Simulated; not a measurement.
# Sr2InTaO6, r2SCAN: a self-consistent calculation at fixed positions

Program: an electronic-structure code (development build), plane waves with its own PAW datasets. The cell is strained, with displaced atoms. It was generated, and needn't be a real material. It carries a charge of -1 e.

## Input

Lengths are in Å, energies in eV and positions fractional. Keys for the starting density, mixing and convergence are left out.

```yaml
crystal:
  lattice:
    - [-0.007146, 4.220033, 4.196334]
    - [4.208256, -0.006139, 4.195327]
    - [4.210427, 4.221198, -0.008311]
  atoms:
    - { symbol: Sr, position: [0.233238, 0.263014, 0.264036], spin: 0.1 }
    - { symbol: Sr, position: [0.751527, 0.755629, 0.750158], spin: 0.1 }
    - { symbol: In, position: [0.975179, 0.97294, 0.009091], spin: 0.1 }
    - { symbol: Ta, position: [0.492787, 0.493952, 0.499523], spin: 0.1 }
    - { symbol: O, position: [0.725515, 0.280731, 0.267215], spin: 0.1 }
    - { symbol: O, position: [0.264791, 0.727284, 0.249406], spin: 0.1 }
    - { symbol: O, position: [0.259612, 0.720884, 0.73872], spin: 0.1 }
    - { symbol: O, position: [0.742469, 0.251491, 0.770824], spin: 0.1 }
    - { symbol: O, position: [0.263093, 0.271447, 0.708086], spin: 0.1 }
    - { symbol: O, position: [0.739921, 0.744477, 0.25205], spin: 0.1 }
kpoints:
  mp_grid: { grid: [4, 4, 4], shift: [0.5, 0.0, 0.0] }
magnetization:
  spin_polarized: true
scf:
  occupations: { method: fermi_dirac, width: 0.0266 }
hamiltonian:
  pseudopotentials: { kind: paw }
  xc: r2scan
basis:
  ecutwfc: 500
total_charge: -1.0
```

## Result

- Free energy: -26077.6558 eV per cell, -2607.7656 eV per atom (its zero depends on the PAW datasets)
- Energy extrapolated to zero smearing: -26077.6530 eV per cell
- Valence electrons: 83
- k-points at the start of the run: 32
- Spin: collinear
- Total spin moment of the cell: about 0.7 μB

Electrons near each atom are the smooth valence density's integral over a sphere (radii in Å: Sr 1.40, In 1.40, Ta 1.40, O 0.95). The spheres may overlap, only waves up to 11 Å⁻¹ are summed, and the values aren't ionic charges. The spin moments are the program's own, from other spheres that don't overlap.

| Atom | Electrons | Spin moment, μB |
|---|---|---|
| Sr 1 | 7.97 | 0.01 |
| Sr 2 | 7.96 | 0.01 |
| In 3 | 11.85 | 0.01 |
| Ta 4 | 12.10 | 0.19 |
| O 5 | 5.79 | -0.01 |
| O 6 | 5.73 | 0.01 |
| O 7 | 5.77 | 0.00 |
| O 8 | 5.74 | 0.01 |
| O 9 | 5.77 | 0.02 |
| O 10 | 5.80 | 0.01 |

Long-wave Fourier components of the smooth valence density, as the integral over the cell of the density times exp(-iG·r), in electrons:

| h k l | d, Å | Re | Im |
|---|---|---|---|
| 0 0 1 | 4.868 | -1.79 | -0.80 |
| 1 0 0 | 4.867 | -1.48 | 1.12 |
| 0 1 0 | 4.865 | -3.73 | 1.35 |
| 1 1 1 | 4.856 | -0.86 | 1.77 |
| 1 0 1 | 4.224 | 16.1 | 3.77 |
| 0 1 1 | 4.213 | 16.6 | 3.83 |
| 1 1 0 | 4.200 | 15.8 | 5.41 |
| 1 -1 0 | 2.985 | 14.4 | 1.63 |
| 1 1 2 | 2.981 | 13.9 | 3.67 |
| 0 1 -1 | 2.981 | 14.1 | 2.29 |
| 1 0 -1 | 2.978 | 14.0 | 3.68 |
| 2 1 1 | 2.976 | 13.2 | 4.35 |
| 1 2 1 | 2.971 | 13.5 | 3.05 |
| 1 -1 1 | 2.547 | -0.73 | -0.87 |

This state isn't known to be the ground state.
